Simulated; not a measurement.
# O4K2F2S2, a composed functional: a self-consistent calculation at fixed positions

Program: an electronic-structure code (development build), plane waves with its own PAW datasets. The cell is strained, with displaced atoms. It was generated, and needn't be a real material.

## Input

Lengths are in Å, energies in eV and positions fractional. Keys for the starting density, mixing and convergence are left out.

```yaml
crystal:
  lattice:
    - [6.938997, -0.038132, -0.105268]
    - [-0.031017, 5.816112, 0.02503]
    - [-1.480908, 0.027379, 4.378114]
  atoms:
    - { symbol: O, position: [0.691275, 0.027577, 0.356449] }
    - { symbol: O, position: [0.323641, 0.532335, 0.6644] }
    - { symbol: O, position: [0.313622, 0.952915, 0.677895] }
    - { symbol: O, position: [0.695009, 0.471262, 0.334068] }
    - { symbol: K, position: [0.301431, 0.251755, 0.154077] }
    - { symbol: K, position: [0.732195, 0.750721, 0.867672] }
    - { symbol: F, position: [0.879539, 0.283711, 0.780508] }
    - { symbol: F, position: [0.117383, 0.757992, 0.21977] }
    - { symbol: S, position: [0.837491, 0.255379, 0.449389] }
    - { symbol: S, position: [0.163268, 0.738328, 0.545131] }
kpoints:
  mp_grid: { grid: [3, 3, 4], shift: [0.5, 0.5, 0.0] }
magnetization:
  spin_polarized: false
scf:
  occupations: { method: cold, width: 0.0726 }
  lower_state_search: "off"
hamiltonian:
  pseudopotentials: { kind: paw }
  xc: { exchange: r2scan, correlation: pbe }
basis:
  ecutwfc: 500
```

## Result

- Free energy: -8790.1696 eV per cell, -879.0170 eV per atom (its zero depends on the PAW datasets)
- Energy extrapolated to zero smearing: -8790.1696 eV per cell
- Valence electrons: 68
- k-points at the start of the run: 19
- Spin: not polarised

Electrons near each atom are the smooth valence density's integral over a sphere (radii in Å: O 0.95, K 1.40, F 0.96, S 1.32). The spheres may overlap, only waves up to 11 Å⁻¹ are summed, and the values aren't ionic charges.

| Atom | Electrons |
|---|---|
| O 1 | 5.74 |
| O 2 | 5.78 |
| O 3 | 5.78 |
| O 4 | 5.81 |
| K 5 | 7.83 |
| K 6 | 7.83 |
| F 7 | 6.97 |
| F 8 | 7.01 |
| S 9 | 7.97 |
| S 10 | 8.21 |

Long-wave Fourier components of the smooth valence density, as its integral over the cell times exp(-iG·r), in electrons:

| h k l | d, Å | Re | Im |
|---|---|---|---|
| 1 0 0 | 6.539 | 2.45 | 0.75 |
| 0 1 0 | 5.816 | -1.69 | 0.93 |
| 1 -1 0 | 4.362 | -6.53 | -2.01 |
| 1 0 -1 | 4.360 | -0.27 | -0.27 |
| 0 0 1 | 4.355 | -7.88 | -0.04 |
| 1 1 0 | 4.330 | 5.14 | 0.11 |
| 1 -1 -1 | 3.511 | 22.2 | -0.04 |
| 0 1 1 | 3.500 | -3.31 | -0.52 |
| 0 1 -1 | 3.472 | 3.14 | 1.40 |
| 1 1 -1 | 3.466 | -22.8 | -0.17 |
| 2 0 0 | 3.270 | -24.3 | 3.12 |
| 2 0 -1 | 3.174 | 20.0 | 1.18 |
| 1 0 1 | 3.168 | 1.81 | -0.01 |
| 0 2 0 | 2.908 | -8.34 | 3.45 |

This state isn't known to be the ground state.
